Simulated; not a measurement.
# Ho3Ti, a composed functional: a self-consistent calculation at fixed positions

Program: an electronic-structure code (development build), plane waves with its own PAW datasets. The cell is a known structure type with other elements put in, at an estimated volume. It was generated, and needn't be a real material.

## Input

Lengths are in Å, energies in eV and positions fractional. Keys for the starting density, mixing and convergence are left out.

```yaml
crystal:
  lattice:
    - [4.531808, 0.0, 0.0]
    - [0.0, 4.531808, 0.0]
    - [0.0, 0.0, 4.531808]
  atoms:
    - { symbol: Ho, position: [0.0, 0.5, 0.5] }
    - { symbol: Ho, position: [0.5, 0.0, 0.5] }
    - { symbol: Ho, position: [0.5, 0.5, 0.0] }
    - { symbol: Ti, position: [0.0, 0.0, 0.0] }
kpoints:
  mp_grid: { grid: [4, 4, 4], shift: [0.5, 0.5, 0.5] }
magnetization:
  spin_polarized: false
scf:
  occupations: { method: fermi_dirac, width: 0.1074 }
  lower_state_search: "off"
hamiltonian:
  pseudopotentials: { kind: paw }
  xc: { exchange: { b88: 0.76, pbe: 0.24 }, correlation: pbesol }
basis:
  ecutwfc: 420
```

## Result

- Free energy: -36569.2949 eV per cell, -9142.3237 eV per atom (its zero depends on the PAW datasets)
- Energy extrapolated to zero smearing: -36568.3420 eV per cell
- Valence electrons: 75
- k-points at the start of the run: 4
- Spin: not polarised

Electrons near each atom are the smooth valence density's integral over a sphere (radii in Å: Ho 1.40, Ti 1.40). The spheres may overlap, only waves up to 11 Å⁻¹ are summed, and the values aren't ionic charges.

| Atom | Electrons |
|---|---|
| Ho 1 | 19.20 |
| Ho 2 | 19.20 |
| Ho 3 | 19.20 |
| Ti 4 | 10.80 |

Long-wave Fourier components of the smooth valence density, as its integral over the cell times exp(-iG·r), in electrons:

| h k l | d, Å | Re | Im |
|---|---|---|---|
| 0 0 1 | 4.532 | -7.48 | 0.00 |
| 0 1 0 | 4.532 | -7.48 | 0.00 |
| 1 0 0 | 4.532 | -7.48 | 0.00 |
| 0 1 1 | 3.204 | -6.54 | 0.00 |
| 0 1 -1 | 3.204 | -6.54 | 0.00 |
| 1 0 1 | 3.204 | -6.54 | 0.00 |
| 1 0 -1 | 3.204 | -6.54 | 0.00 |
| 1 1 0 | 3.204 | -6.54 | 0.00 |
| 1 -1 0 | 3.204 | -6.54 | 0.00 |
| 1 1 1 | 2.616 | 43.2 | 0.00 |
| 1 1 -1 | 2.616 | 43.2 | 0.00 |
| 1 -1 1 | 2.616 | 43.2 | 0.00 |
| 1 -1 -1 | 2.616 | 43.2 | 0.00 |
| 0 0 2 | 2.266 | 38.0 | 0.00 |

This state isn't known to be the ground state.
